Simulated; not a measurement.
# NiSiCu2S4, PBE: a self-consistent calculation at fixed positions

Program: an electronic-structure code (development build), plane waves with its own PAW datasets. The cell is a known structure type with other elements put in, then strained and with its atoms displaced. It was generated, and needn't be a real material.

## Input

Lengths are in Å, energies in eV and positions fractional. Keys for the starting density, mixing and convergence are left out.

```yaml
crystal:
  lattice:
    - [0.07039, 5.329864, 0.028502]
    - [5.323119, 0.07039, -0.047393]
    - [2.74319, 2.672201, -5.289416]
  atoms:
    - { symbol: Ni, position: [0.026946, 0.995516, 0.008923], spin: 2, spin_axis: [0.33113, 0.70556, -0.62652] }
    - { symbol: Si, position: [0.485312, 0.487731, 0.016044] }
    - { symbol: Cu, position: [0.766092, 0.26192, 0.469034], spin: 1, spin_axis: [-0.45124, 0.09903, 0.88689] }
    - { symbol: Cu, position: [0.246032, 0.716822, 0.495742], spin: 1, spin_axis: [0.33113, 0.70556, -0.62652] }
    - { symbol: S, position: [0.412697, 0.403778, 0.756066] }
    - { symbol: S, position: [0.642977, 0.1462, 0.234494] }
    - { symbol: S, position: [0.878222, 0.871782, 0.728526] }
    - { symbol: S, position: [0.151614, 0.620968, 0.221338] }
kpoints:
  mp_grid: { grid: [4, 4, 4], shift: [0.5, 0.5, 0.5] }
magnetization:
  noncollinear: true
  spin_orbit: false
scf:
  occupations: { method: fermi_dirac }
hamiltonian:
  pseudopotentials: { kind: paw }
  xc: pbe
basis:
  ecutwfc: 420
```

## Result

- Free energy: -23336.6259 eV per cell, -2917.0782 eV per atom (its zero depends on the PAW datasets)
- Energy extrapolated to zero smearing: -23336.5400 eV per cell
- Valence electrons: 84
- k-points at the start of the run: 32
- Spin: spinor wavefunctions
- Total spin moment of the cell: about (0.5, 1.1, -0.9) μB

Electrons near each atom are the smooth valence density's integral over a sphere (radii in Å: Ni 1.38, Si 1.40, Cu 1.40, S 1.32). The spheres may overlap, only waves up to 11 Å⁻¹ are summed, and the values aren't ionic charges. The spin moments are the program's own, under a smooth weight round each atom that overlaps its neighbours', so an atom can show some of a neighbour's spin and they needn't add up to the total.

| Atom | Electrons | Spin moment (x, y, z), μB |
|---|---|---|
| Ni 1 | 17.49 | 0.30, 0.69, -0.57 |
| Si 2 | 3.92 | 0.01, 0.01, -0.01 |
| Cu 3 | 18.76 | 0.03, 0.07, -0.06 |
| Cu 4 | 18.62 | 0.03, 0.06, -0.05 |
| S 5 | 5.53 | 0.02, 0.05, -0.04 |
| S 6 | 5.52 | 0.02, 0.04, -0.04 |
| S 7 | 5.34 | 0.03, 0.07, -0.06 |
| S 8 | 5.67 | 0.02, 0.05, -0.04 |

Long-wave Fourier components of the smooth valence density, as its integral over the cell times exp(-iG·r), in electrons:

| h k l | d, Å | Re | Im |
|---|---|---|---|
| 0 0 1 | 5.279 | -14.6 | -4.83 |
| 0 1 1 | 4.786 | 13.5 | -0.48 |
| 1 0 0 | 4.778 | 14.7 | -2.35 |
| 1 0 1 | 4.736 | 12.7 | -4.62 |
| 0 1 0 | 4.718 | 7.79 | 0.17 |
| 1 1 1 | 3.816 | -14.7 | -6.49 |
| 1 -1 0 | 3.716 | -15.2 | 0.68 |
| 1 1 2 | 3.100 | 42.8 | -6.70 |
| 1 1 0 | 3.085 | 45.6 | 9.70 |
| 1 -1 -1 | 3.068 | 41.5 | -18.7 |
| 1 -1 1 | 3.010 | 42.6 | 7.13 |
| 0 1 2 | 2.960 | 14.8 | -1.04 |
| 1 0 -1 | 2.952 | 8.56 | -1.33 |
| 1 0 2 | 2.922 | 9.86 | -5.43 |

This state isn't known to be the ground state.
